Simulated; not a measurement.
# CuZn6TeBa2, r2SCAN: a self-consistent calculation at fixed positions

Program: an electronic-structure code (development build), plane waves with its own PAW datasets. The cell is a known structure type with other elements put in, at an estimated volume. It was generated, and needn't be a real material.

## Input

Lengths are in Å, energies in eV and positions fractional. Keys for the starting density, mixing and convergence are left out.

```yaml
crystal:
  lattice:
    - [0.0, 6.06228, 0.0]
    - [6.06228, 0.0, 0.0]
    - [3.03114, 3.03114, -4.68614]
  atoms:
    - { symbol: Cu, position: [0.0, 0.0, 0.0] }
    - { symbol: Zn, position: [0.244, 0.263, 0.0] }
    - { symbol: Zn, position: [0.263, 0.756, 0.0] }
    - { symbol: Zn, position: [0.756, 0.737, 0.0] }
    - { symbol: Zn, position: [0.737, 0.244, 0.0] }
    - { symbol: Te, position: [0.5, 0.5, 0.0] }
    - { symbol: Zn, position: [0.281, 0.281, 0.438] }
    - { symbol: Zn, position: [0.719, 0.719, 0.562] }
    - { symbol: Ba, position: [0.75, 0.25, 0.5] }
    - { symbol: Ba, position: [0.25, 0.75, 0.5] }
kpoints:
  mp_grid: { grid: [4, 4, 4], shift: [0.0, 0.0, 0.5] }
magnetization:
  spin_polarized: false
scf:
  occupations: { method: fermi_dirac, width: 0.0442 }
  lower_state_search: "off"
hamiltonian:
  pseudopotentials: { kind: paw }
  xc: r2scan
basis:
  ecutwfc: 500
```

## Result

- Free energy: -45494.0032 eV per cell, -4549.4003 eV per atom (its zero depends on the PAW datasets)
- Energy extrapolated to zero smearing: -45493.9875 eV per cell
- Valence electrons: 127
- k-points at the start of the run: 12
- Spin: not polarised

Electrons near each atom are the smooth valence density's integral over a sphere (radii in Å: Cu 1.40, Zn 1.40, Te 1.40, Ba 1.40). The spheres may overlap, only waves up to 11 Å⁻¹ are summed, and the values aren't ionic charges.

| Atom | Electrons |
|---|---|
| Cu 1 | 19.22 |
| Zn 2 | 11.99 |
| Zn 3 | 11.99 |
| Zn 4 | 11.99 |
| Zn 5 | 11.99 |
| Te 6 | 15.94 |
| Zn 7 | 11.99 |
| Zn 8 | 11.99 |
| Ba 9 | 7.61 |
| Ba 10 | 7.61 |

Long-wave Fourier components of the smooth valence density, as its integral over the cell times exp(-iG·r), in electrons:

| h k l | d, Å | Re | Im |
|---|---|---|---|
| 0 1 0 | 5.090 | -0.58 | 0.00 |
| 0 1 1 | 5.090 | -0.58 | 0.00 |
| 1 0 0 | 5.090 | -0.58 | 0.00 |
| 1 0 1 | 5.090 | -0.58 | 0.00 |
| 0 0 1 | 4.686 | 38.7 | 0.00 |
| 1 1 1 | 4.287 | 36.8 | 0.00 |
| 1 -1 0 | 4.287 | 36.8 | 0.00 |
| 1 1 0 | 3.163 | 16.0 | 0.00 |
| 1 1 2 | 3.163 | 16.0 | 0.00 |
| 1 -1 1 | 3.163 | 16.0 | 0.00 |
| 1 -1 -1 | 3.163 | 16.0 | 0.00 |
| 0 2 1 | 3.031 | 14.3 | 0.00 |
| 2 0 1 | 3.031 | 14.3 | 0.00 |
| 0 1 2 | 2.777 | 13.5 | 0.00 |

This state isn't known to be the ground state.
